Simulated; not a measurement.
# BBr3La, a composed functional: a self-consistent calculation at fixed positions

Program: an electronic-structure code (development build), plane waves with its own PAW datasets. The cell is a known structure type with other elements put in, at an estimated volume. It was generated, and needn't be a real material.

## Input

Lengths are in Å, energies in eV and positions fractional. Keys for the starting density, mixing and convergence are left out.

```yaml
crystal:
  lattice:
    - [4.972474, 0.0, 0.0]
    - [0.0, 4.972474, 0.0]
    - [0.0, 0.0, 4.972474]
  atoms:
    - { symbol: B, position: [0.5, 0.5, 0.5] }
    - { symbol: Br, position: [0.0, 0.5, 0.5] }
    - { symbol: Br, position: [0.5, 0.0, 0.5] }
    - { symbol: Br, position: [0.5, 0.5, 0.0] }
    - { symbol: La, position: [0.0, 0.0, 0.0] }
kpoints:
  mp_grid: { grid: [4, 4, 4], shift: [0.5, 0.5, 0.5] }
magnetization:
  spin_polarized: false
scf:
  occupations: { method: fermi_dirac, width: 0.0845 }
  lower_state_search: "off"
hamiltonian:
  pseudopotentials: { kind: paw }
  xc:
    exchange: { pbe: { weight: 1.0, kappa: 0.964, mu: 0.1471 } }
    correlation: { pbe: { weight: 1.0, beta: 0.0483 } }
basis:
  ecutwfc: 420
```

## Result

- Free energy: -14592.1816 eV per cell, -2918.4363 eV per atom (its zero depends on the PAW datasets)
- Energy extrapolated to zero smearing: -14592.1106 eV per cell
- Valence electrons: 35
- k-points at the start of the run: 4
- Spin: not polarised

Electrons near each atom are the smooth valence density's integral over a sphere (radii in Å: B 1.15, Br 1.40, La 1.40). The spheres may overlap, only waves up to 11 Å⁻¹ are summed, and the values aren't ionic charges.

| Atom | Electrons |
|---|---|
| B 1 | 2.28 |
| Br 2 | 6.08 |
| Br 3 | 6.08 |
| Br 4 | 6.08 |
| La 5 | 8.11 |

Long-wave Fourier components of the smooth valence density, as its integral over the cell times exp(-iG·r), in electrons:

| h k l | d, Å | Re | Im |
|---|---|---|---|
| 0 0 1 | 4.973 | -0.15 | 0.00 |
| 0 1 0 | 4.973 | -0.15 | 0.00 |
| 1 0 0 | 4.973 | -0.15 | 0.00 |
| 0 1 1 | 3.516 | 2.94 | 0.00 |
| 0 1 -1 | 3.516 | 2.94 | 0.00 |
| 1 0 1 | 3.516 | 2.94 | 0.00 |
| 1 0 -1 | 3.516 | 2.94 | 0.00 |
| 1 1 0 | 3.516 | 2.94 | 0.00 |
| 1 -1 0 | 3.516 | 2.94 | 0.00 |
| 1 1 1 | 2.871 | 10.3 | 0.00 |
| 1 1 -1 | 2.871 | 10.3 | 0.00 |
| 1 -1 1 | 2.871 | 10.3 | 0.00 |
| 1 -1 -1 | 2.871 | 10.3 | 0.00 |
| 0 0 2 | 2.486 | 9.21 | 0.00 |

This state isn't known to be the ground state.
